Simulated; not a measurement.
# Bi2ClO4Lu, revPBE: a self-consistent calculation at fixed positions

Program: an electronic-structure code (development build), plane waves with its own PAW datasets. The cell is a known structure type with other elements put in, at an estimated volume. It was generated, and needn't be a real material.

## Input

Lengths are in Å, energies in eV and positions fractional. Keys for the starting density, mixing and convergence are left out.

```yaml
crystal:
  lattice:
    - [3.779893, 0.0, 0.0]
    - [0.0, 3.779893, 0.0]
    - [0.0, 0.0, 9.31868]
  atoms:
    - { symbol: Bi, position: [0.5, 0.5, 0.7428] }
    - { symbol: Bi, position: [0.5, 0.5, 0.2572] }
    - { symbol: Cl, position: [0.0, 0.0, 0.5] }
    - { symbol: O, position: [0.5, 0.0, 0.86] }
    - { symbol: O, position: [0.0, 0.5, 0.86] }
    - { symbol: O, position: [0.5, 0.0, 0.14] }
    - { symbol: O, position: [0.0, 0.5, 0.14] }
    - { symbol: Lu, position: [0.0, 0.0, 0.0] }
kpoints:
  mp_grid: { grid: [5, 5, 2], shift: [0.5, 0.5, 0.5] }
magnetization:
  spin_polarized: false
scf:
  occupations: { method: fermi_dirac }
  lower_state_search: "off"
hamiltonian:
  pseudopotentials: { kind: paw }
  xc: revpbe
basis:
  ecutwfc: 420
```

## Result

- Free energy: -42918.8086 eV per cell, -5364.8511 eV per atom (its zero depends on the PAW datasets)
- Energy extrapolated to zero smearing: -42918.8086 eV per cell
- Valence electrons: 86
- k-points at the start of the run: 6
- Spin: not polarised

Electrons near each atom are the smooth valence density's integral over a sphere (radii in Å: Bi 1.40, Cl 1.28, O 0.95, Lu 1.40). The spheres may overlap, only waves up to 11 Å⁻¹ are summed, and the values aren't ionic charges.

| Atom | Electrons |
|---|---|
| Bi 1 | 12.83 |
| Bi 2 | 12.83 |
| Cl 3 | 6.19 |
| O 4 | 5.77 |
| O 5 | 5.77 |
| O 6 | 5.77 |
| O 7 | 5.77 |
| Lu 8 | 23.09 |

Long-wave Fourier components of the smooth valence density, as its integral over the cell times exp(-iG·r), in electrons:

| h k l | d, Å | Re | Im |
|---|---|---|---|
| 0 0 1 | 9.319 | 30.8 | 0.00 |
| 0 0 2 | 4.659 | 0.34 | 0.00 |
| 0 1 0 | 3.780 | 4.79 | 0.00 |
| 1 0 0 | 3.780 | 4.79 | 0.00 |
| 0 1 1 | 3.503 | 15.3 | 0.00 |
| 0 1 -1 | 3.503 | 15.3 | 0.00 |
| 1 0 1 | 3.503 | 15.3 | 0.00 |
| 1 0 -1 | 3.503 | 15.3 | 0.00 |
| 0 0 3 | 3.106 | -0.17 | 0.00 |
| 0 1 2 | 2.935 | 35.8 | 0.00 |
| 0 1 -2 | 2.935 | 35.8 | 0.00 |
| 1 0 2 | 2.935 | 35.8 | 0.00 |
| 1 0 -2 | 2.935 | 35.8 | 0.00 |
| 1 1 0 | 2.673 | 16.0 | 0.00 |

This state isn't known to be the ground state.
